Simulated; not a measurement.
# Ni2Al3Nb, r2SCAN +U with spin-orbit coupling: a self-consistent calculation at fixed positions

Program: an electronic-structure code (development build), plane waves with its own PAW datasets. The cell is a crystal's, with a point defect. It was generated, and needn't be a real material.

## Input

Lengths are in Å, energies in eV and positions fractional. Keys for the starting density, mixing and convergence are left out.

```yaml
crystal:
  lattice:
    - [2.682324, 4.663531, 0.015256]
    - [-2.718998, 4.684705, -0.003851]
    - [0.015523, 0.005349, 4.37776]
  atoms:
    - { symbol: Ni, position: [0.324899, 0.37027, 0.005764], spin: 2, spin_axis: [0.00355, 0.00122, 0.99999] }
    - { symbol: Ni, position: [0.632876, 0.630676, 0.022722], spin: 2, spin_axis: [0.00355, 0.00122, 0.99999] }
    - { symbol: Al, position: [0.549271, 0.422907, 0.507053] }
    - { symbol: Al, position: [0.433817, 0.074921, 0.43335] }
    - { symbol: Al, position: [0.966904, 0.516594, 0.517284] }
    - { symbol: Nb, position: [0.956484, 0.094589, 0.017823], spin: 1, spin_axis: [0.00355, 0.00122, 0.99999] }
kpoints:
  mp_grid: { grid: [4, 4, 4], shift: [0.0, 0.5, 0.0] }
magnetization:
  noncollinear: true
  spin_orbit: true
scf:
  occupations: { method: methfessel_paxton, width: 0.2523 }
hamiltonian:
  pseudopotentials: { kind: paw_fr }
  xc: r2scan
  hubbard:
    projectors: all-electron-ortho-atomic
    sites: [{ species: Ni, l: d, u_eff: 1.1 }]
basis:
  ecutwfc: 500
```

## Result

- Free energy: -17863.9960 eV per cell, -2977.3327 eV per atom (its zero depends on the PAW datasets)
- Energy extrapolated to zero smearing: -17863.9985 eV per cell
- Valence electrons: 58
- k-points at the start of the run: 64
- Spin: spinor wavefunctions
- Total spin moment of the cell: about (0.0, 0.0, 0.6) μB

Electrons near each atom are the smooth valence density's integral over a sphere (radii in Å: Ni 1.38, Al 1.40, Nb 1.40). The spheres may overlap, only waves up to 11 Å⁻¹ are summed, and the values aren't ionic charges. The spin moments are the program's own, under a smooth weight round each atom that overlaps its neighbours', so an atom can show some of a neighbour's spin and they needn't add up to the total.

| Atom | Electrons | Spin moment (x, y, z), μB |
|---|---|---|
| Ni 1 | 17.60 | 0.00, 0.00, 0.01 |
| Ni 2 | 17.57 | 0.00, 0.00, -0.01 |
| Al 3 | 2.34 | 0.00, 0.00, -0.01 |
| Al 4 | 2.19 | 0.00, 0.00, -0.02 |
| Al 5 | 2.07 | 0.00, 0.00, -0.02 |
| Nb 6 | 10.91 | 0.00, 0.00, 0.41 |

Eigenvalues of the Hubbard occupation matrices (spin and orbital together):

- Ni 1 3d: 0.85 0.86 0.88 0.89 0.90 0.91 0.91 0.92 0.92 0.93
- Ni 2 3d: 0.84 0.86 0.87 0.89 0.90 0.90 0.91 0.91 0.92 0.92

Long-wave Fourier components of the smooth valence density, as its integral over the cell times exp(-iG·r), in electrons:

| h k l | d, Å | Re | Im |
|---|---|---|---|
| 0 1 0 | 4.693 | -15.4 | -6.76 |
| 1 1 0 | 4.674 | 0.83 | -3.75 |
| 1 0 0 | 4.661 | -10.1 | 0.38 |
| 0 0 1 | 4.378 | 36.3 | -4.24 |
| 0 1 -1 | 3.209 | -13.2 | -4.24 |
| 1 0 1 | 3.203 | -7.31 | 0.73 |
| 1 1 1 | 3.199 | -0.43 | -3.20 |
| 0 1 1 | 3.193 | -12.2 | -2.78 |
| 1 1 -1 | 3.191 | 3.07 | -2.80 |
| 1 0 -1 | 3.179 | -9.53 | -1.47 |
| 1 2 0 | 2.708 | 25.4 | -1.84 |
| 1 -1 0 | 2.700 | 28.8 | 7.40 |
| 2 1 0 | 2.690 | 28.6 | 5.89 |
| 0 2 0 | 2.346 | 0.15 | -4.48 |

This state isn't known to be the ground state.
